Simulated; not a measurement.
# Tb4Sn2S9Se, a composed functional: a self-consistent calculation at fixed positions

Program: an electronic-structure code (development build), plane waves with its own PAW datasets. The cell is a crystal's, with a point defect. It was generated, and needn't be a real material.

## Input

Lengths are in Å, energies in eV and positions fractional. Keys for the starting density, mixing and convergence are left out.

```yaml
crystal:
  lattice:
    - [7.589876, 0.1531, 0.149912]
    - [0.223113, 11.037762, 0.118267]
    - [0.073928, 0.040021, 3.738859]
  atoms:
    - { symbol: Tb, position: [0.474518, 0.173298, 0.492299] }
    - { symbol: Tb, position: [0.536728, 0.829216, 0.484386] }
    - { symbol: Tb, position: [0.969113, 0.342145, 0.475261] }
    - { symbol: Tb, position: [0.031641, 0.664613, 0.494363] }
    - { symbol: Sn, position: [0.003106, 0.999461, 0.011621] }
    - { symbol: Sn, position: [0.502262, 0.484748, 0.001035] }
    - { symbol: S, position: [0.821585, 0.086811, 0.521936] }
    - { symbol: S, position: [0.192287, 0.912394, 0.519781] }
    - { symbol: S, position: [0.321646, 0.406433, 0.556993] }
    - { symbol: Se, position: [0.687526, 0.6014, 0.493415] }
    - { symbol: S, position: [0.183288, 0.181332, 0.994416] }
    - { symbol: S, position: [0.842455, 0.808608, 0.012758] }
    - { symbol: S, position: [0.684708, 0.310334, 0.947635] }
    - { symbol: S, position: [0.326141, 0.686064, 0.967012] }
    - { symbol: S, position: [0.501004, 0.996295, 0.014699] }
    - { symbol: S, position: [0.009174, 0.509374, 0.002475] }
kpoints:
  mp_grid: { grid: [3, 2, 5], shift: [0.0, 0.5, 0.0] }
magnetization:
  spin_polarized: false
scf:
  occupations: { method: fermi_dirac, width: 0.1187 }
  lower_state_search: "off"
hamiltonian:
  pseudopotentials: { kind: paw }
  xc:
    exchange: { pbe: { weight: 1.0, kappa: 0.881, mu: 0.1567 } }
    correlation: pbesol
total_charge: -2
basis:
  ecutwfc: 420
```

## Result

- Free energy: -64933.6808 eV per cell, -4058.3550 eV per atom (its zero depends on the PAW datasets)
- Energy extrapolated to zero smearing: -64931.7094 eV per cell
- Valence electrons: 176
- k-points at the start of the run: 15
- Spin: not polarised

Electrons near each atom are the smooth valence density's integral over a sphere (radii in Å: Tb 1.40, Sn 1.40, S 1.32, Se 1.40). The spheres may overlap, only waves up to 11 Å⁻¹ are summed, and the values aren't ionic charges.

| Atom | Electrons |
|---|---|
| Tb 1 | 17.01 |
| Tb 2 | 17.06 |
| Tb 3 | 17.01 |
| Tb 4 | 17.11 |
| Sn 5 | 12.50 |
| Sn 6 | 12.54 |
| S 7 | 5.48 |
| S 8 | 5.47 |
| S 9 | 5.53 |
| Se 10 | 15.29 |
| S 11 | 5.45 |
| S 12 | 5.47 |
| S 13 | 5.54 |
| S 14 | 5.41 |
| S 15 | 5.55 |
| S 16 | 5.63 |

Long-wave Fourier components of the smooth valence density, as its integral over the cell times exp(-iG·r), in electrons:

| h k l | d, Å | Re | Im |
|---|---|---|---|
| 0 1 0 | 11.029 | -9.44 | 5.74 |
| 1 0 0 | 7.581 | -3.31 | 9.33 |
| 1 1 0 | 6.367 | -11.0 | -6.93 |
| 1 -1 0 | 6.135 | 0.06 | -7.27 |
| 0 2 0 | 5.515 | -2.54 | -6.92 |
| 1 2 0 | 4.546 | 4.09 | 2.51 |
| 1 -2 0 | 4.378 | 1.12 | 0.08 |
| 2 0 0 | 3.791 | 52.4 | -7.60 |
| 0 0 1 | 3.736 | -36.2 | -2.28 |
| 0 3 0 | 3.676 | 4.62 | 4.97 |
| 2 1 0 | 3.629 | 19.8 | 0.12 |
| 0 1 1 | 3.561 | 9.20 | -7.13 |
| 2 -1 0 | 3.542 | -12.8 | 8.11 |
| 0 1 -1 | 3.517 | 7.19 | -5.09 |

This state isn't known to be the ground state.
